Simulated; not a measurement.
# O6Pb2Ti2, r2SCAN: a self-consistent calculation at fixed positions

Program: an electronic-structure code (development build), plane waves with its own PAW datasets. The cell matches entry 1521255 of the Crystallography Open Database, at 1.000 times its volume per atom.

## Input

Lengths are in Å, energies in eV and positions fractional. Keys for the starting density, mixing and convergence are left out.

```yaml
crystal:
  lattice:
    - [3.9039, 3.9039, 0.0]
    - [3.9039, -3.9039, 0.0]
    - [0.0, 0.0, 4.1348]
  atoms:
    - { symbol: O, position: [0.25, 0.25, 0.613], spin: 0.0 }
    - { symbol: O, position: [0.75, 0.75, 0.613], spin: 0.0 }
    - { symbol: O, position: [0.25, 0.75, 0.613], spin: 0.0 }
    - { symbol: O, position: [0.75, 0.25, 0.613], spin: 0.0 }
    - { symbol: O, position: [0.0, 0.5, 0.1339], spin: 0.0 }
    - { symbol: O, position: [0.5, 0.0, 0.1339], spin: 0.0 }
    - { symbol: Pb, position: [0.0, 0.0, 0.0], spin: 0.0 }
    - { symbol: Pb, position: [0.5, 0.5, 0.0], spin: 0.0 }
    - { symbol: Ti, position: [0.0, 0.5, 0.5281], spin: 1.0 }
    - { symbol: Ti, position: [0.5, 0.0, 0.5281], spin: 1.0 }
kpoints:
  mp_grid: { grid: [3, 3, 4], shift: [0.5, 0.5, 0.5] }
magnetization:
  spin_polarized: true
scf:
  occupations: { method: fermi_dirac }
hamiltonian:
  pseudopotentials: { kind: paw }
  xc: r2scan
basis:
  ecutwfc: 500
```

## Result

- Free energy: -32271.2799 eV per cell, -3227.1280 eV per atom (its zero depends on the PAW datasets)
- Energy extrapolated to zero smearing: -32271.2799 eV per cell
- Valence electrons: 88
- k-points at the start of the run: 6
- Spin: collinear, with every site's spin moment under 0.01 μB

Electrons near each atom are the smooth valence density's integral over a sphere (radii in Å: O 0.95, Pb 1.40, Ti 1.40). The spheres may overlap, only waves up to 11 Å⁻¹ are summed, and the values aren't ionic charges.

| Atom | Electrons |
|---|---|
| O 1 | 5.75 |
| O 2 | 5.75 |
| O 3 | 5.75 |
| O 4 | 5.75 |
| O 5 | 5.84 |
| O 6 | 5.84 |
| Pb 7 | 11.82 |
| Pb 8 | 11.82 |
| Ti 9 | 12.49 |
| Ti 10 | 12.49 |

Long-wave Fourier components of the smooth valence density, as its integral over the cell times exp(-iG·r), in electrons:

| h k l | d, Å | Re | Im |
|---|---|---|---|
| 0 0 1 | 4.135 | -7.04 | 8.83 |
| 1 1 0 | 3.904 | -8.67 | 0.00 |
| 1 -1 0 | 3.904 | -8.67 | 0.00 |
| 1 1 1 | 2.839 | 21.8 | 4.05 |
| 1 1 -1 | 2.839 | 21.8 | -4.05 |
| 1 -1 1 | 2.839 | 21.8 | 4.05 |
| 1 -1 -1 | 2.839 | 21.8 | -4.05 |
| 0 2 0 | 2.760 | 18.5 | 0.00 |
| 2 0 0 | 2.760 | 18.5 | 0.00 |
| 0 2 1 | 2.296 | 15.5 | -13.0 |
| 0 2 -1 | 2.296 | 15.5 | 13.0 |
| 2 0 1 | 2.296 | 15.5 | -13.0 |
| 2 0 -1 | 2.296 | 15.5 | 13.0 |
| 0 0 2 | 2.067 | 19.5 | -22.5 |

This state isn't known to be the ground state.
